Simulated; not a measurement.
# CdMg7I16, r2SCAN: a self-consistent calculation at fixed positions

Program: an electronic-structure code (development build), plane waves with its own PAW datasets. The cell is a crystal's, with a point defect. It was generated, and needn't be a real material.

## Input

Lengths are in Å, energies in eV and positions fractional. Keys for the starting density, mixing and convergence are left out.

```yaml
crystal:
  lattice:
    - [8.23205, -0.025632, 0.015139]
    - [-4.138223, 7.17208, 0.001008]
    - [0.025009, 0.016361, 13.677634]
  atoms:
    - { symbol: Cd, position: [0.984305, 0.041101, 0.011716] }
    - { symbol: Mg, position: [0.011399, 0.487105, 0.990466] }
    - { symbol: Mg, position: [0.512797, 0.049619, 0.984208] }
    - { symbol: Mg, position: [0.505145, 0.036403, 0.48763] }
    - { symbol: Mg, position: [0.484022, 0.483268, 0.014704] }
    - { symbol: Mg, position: [0.485212, 0.515651, 0.505528] }
    - { symbol: Mg, position: [0.026974, 0.993337, 0.510281] }
    - { symbol: Mg, position: [0.955265, 0.457219, 0.506779] }
    - { symbol: I, position: [0.6684, 0.302235, 0.381682] }
    - { symbol: I, position: [0.683871, 0.862045, 0.379157] }
    - { symbol: I, position: [0.211571, 0.342098, 0.382108] }
    - { symbol: I, position: [0.210586, 0.313666, 0.875743] }
    - { symbol: I, position: [0.157996, 0.823637, 0.377136] }
    - { symbol: I, position: [0.183597, 0.849206, 0.866711] }
    - { symbol: I, position: [0.713579, 0.372375, 0.866324] }
    - { symbol: I, position: [0.648374, 0.827779, 0.868616] }
    - { symbol: I, position: [0.27944, 0.134856, 0.118262] }
    - { symbol: I, position: [0.361169, 0.678477, 0.105113] }
    - { symbol: I, position: [0.840939, 0.152716, 0.120097] }
    - { symbol: I, position: [0.831919, 0.134249, 0.593515] }
    - { symbol: I, position: [0.815048, 0.660009, 0.117436] }
    - { symbol: I, position: [0.800789, 0.624968, 0.61521] }
    - { symbol: I, position: [0.367782, 0.198886, 0.604561] }
    - { symbol: I, position: [0.277857, 0.647391, 0.636234] }
kpoints:
  mp_grid: { grid: [3, 3, 2], shift: [0.0, 0.0, 0.5] }
magnetization:
  spin_polarized: false
scf:
  occupations: { method: fermi_dirac }
  lower_state_search: "off"
hamiltonian:
  pseudopotentials: { kind: paw }
  xc: r2scan
basis:
  ecutwfc: 500
```

## Result

- Free energy: -142223.9486 eV per cell, -5925.9979 eV per atom (its zero depends on the PAW datasets)
- Energy extrapolated to zero smearing: -142223.9486 eV per cell
- Valence electrons: 362
- k-points at the start of the run: 9
- Spin: not polarised

Electrons near each atom are the smooth valence density's integral over a sphere (radii in Å: Cd 1.40, Mg 1.40, I 1.40). The spheres may overlap, only waves up to 11 Å⁻¹ are summed, and the values aren't ionic charges.

| Atom | Electrons |
|---|---|
| Cd 1 | 18.98 |
| Mg 2 | 8.70 |
| Mg 3 | 8.72 |
| Mg 4 | 9.11 |
| Mg 5 | 8.93 |
| Mg 6 | 8.95 |
| Mg 7 | 8.85 |
| Mg 8 | 8.94 |
| I 9 | 15.29 |
| I 10 | 15.16 |
| I 11 | 15.20 |
| I 12 | 15.18 |
| I 13 | 15.15 |
| I 14 | 15.14 |
| I 15 | 15.16 |
| I 16 | 15.13 |
| I 17 | 15.21 |
| I 18 | 15.19 |
| I 19 | 15.30 |
| I 20 | 15.27 |
| I 21 | 15.16 |
| I 22 | 15.21 |
| I 23 | 15.26 |
| I 24 | 15.13 |

Long-wave Fourier components of the smooth valence density, as its integral over the cell times exp(-iG·r), in electrons:

| h k l | d, Å | Re | Im |
|---|---|---|---|
| 0 0 1 | 13.678 | 5.97 | 1.90 |
| 0 1 0 | 7.159 | 10.4 | -13.3 |
| 1 -1 0 | 7.156 | 15.1 | 3.11 |
| 1 0 0 | 7.117 | 5.48 | 0.98 |
| 0 0 2 | 6.839 | 96.5 | -0.10 |
| 0 1 1 | 6.349 | 7.10 | -8.25 |
| 1 -1 1 | 6.346 | 20.7 | 4.06 |
| 0 1 -1 | 6.337 | 12.1 | 15.9 |
| 1 -1 -1 | 6.335 | 9.81 | 16.0 |
| 1 0 1 | 6.325 | 12.4 | -7.66 |
| 1 0 -1 | 6.302 | 7.23 | -1.28 |
| 0 1 2 | 4.951 | 11.8 | -13.2 |
| 1 -1 2 | 4.949 | 15.2 | -5.39 |
| 1 0 2 | 4.942 | 10.8 | -4.86 |

This state isn't known to be the ground state.
